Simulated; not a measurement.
# Te2Ti2, a composed functional: a self-consistent calculation at fixed positions

Program: an electronic-structure code (development build), plane waves with its own PAW datasets. The cell is strained, with displaced atoms. It was generated, and needn't be a real material.

## Input

Lengths are in Å, energies in eV and positions fractional. Keys for the starting density, mixing and convergence are left out.

```yaml
crystal:
  lattice:
    - [3.859078, 1.9e-05, -0.023561]
    - [-1.929522, 3.293273, 0.008434]
    - [-0.039267, -0.00644, 6.387064]
  atoms:
    - { symbol: Te, position: [0.333981, 0.665599, 0.247424] }
    - { symbol: Te, position: [0.676876, 0.310304, 0.738547] }
    - { symbol: Ti, position: [0.97849, 0.033814, 0.012084] }
    - { symbol: Ti, position: [0.96937, 0.015129, 0.477819] }
kpoints:
  mp_grid: { grid: [3, 3, 2], shift: [0, 0, 0] }
magnetization:
  spin_polarized: false
scf:
  occupations: { method: fermi_dirac, width: 0.0475 }
hamiltonian:
  pseudopotentials: { kind: paw }
  xc: { exchange: pbe, correlation: pbe, exx: { coeff: 0.235 } }
basis:
  ecutwfc: 420
```

## Result

The hybrid ran on the mesh above. Its free energy and density were then corrected to a 5×6×3 mesh, by adding the change that a PBE run showed between the two meshes.

- Free energy: -18966.6629 eV per cell, -4741.6657 eV per atom (its zero depends on the PAW datasets)
- Valence electrons: 56
- k-points at the start of the run: 10
- Spin: not polarised

Electrons near each atom are the smooth valence density's integral over a sphere (radii in Å: Te 1.40, Ti 1.40). The spheres may overlap, only waves up to 11 Å⁻¹ are summed, and the values aren't ionic charges.

| Atom | Electrons |
|---|---|
| Te 1 | 14.51 |
| Te 2 | 14.38 |
| Ti 3 | 11.02 |
| Ti 4 | 11.08 |

Long-wave Fourier components of the smooth valence density, as its integral over the cell times exp(-iG·r), in electrons:

| h k l | d, Å | Re | Im |
|---|---|---|---|
| 0 0 1 | 6.387 | -0.71 | -2.30 |
| 1 -1 0 | 3.329 | 3.09 | 6.29 |
| 1 0 0 | 3.329 | 5.85 | 2.93 |
| 0 1 0 | 3.293 | 6.54 | -3.10 |
| 0 0 2 | 3.193 | -4.99 | -0.82 |
| 1 0 -1 | 2.966 | 16.4 | -0.15 |
| 1 -1 -1 | 2.964 | -15.2 | 4.24 |
| 1 -1 1 | 2.941 | 15.6 | -2.12 |
| 1 0 1 | 2.938 | -15.6 | -2.12 |
| 0 1 -1 | 2.929 | -16.1 | 0.18 |
| 0 1 1 | 2.925 | 16.3 | -0.40 |
| 1 0 -2 | 2.318 | 17.2 | 0.41 |
| 1 -1 -2 | 2.316 | 19.4 | 1.05 |
| 0 1 -2 | 2.295 | 17.8 | -2.51 |

This state isn't known to be the ground state.
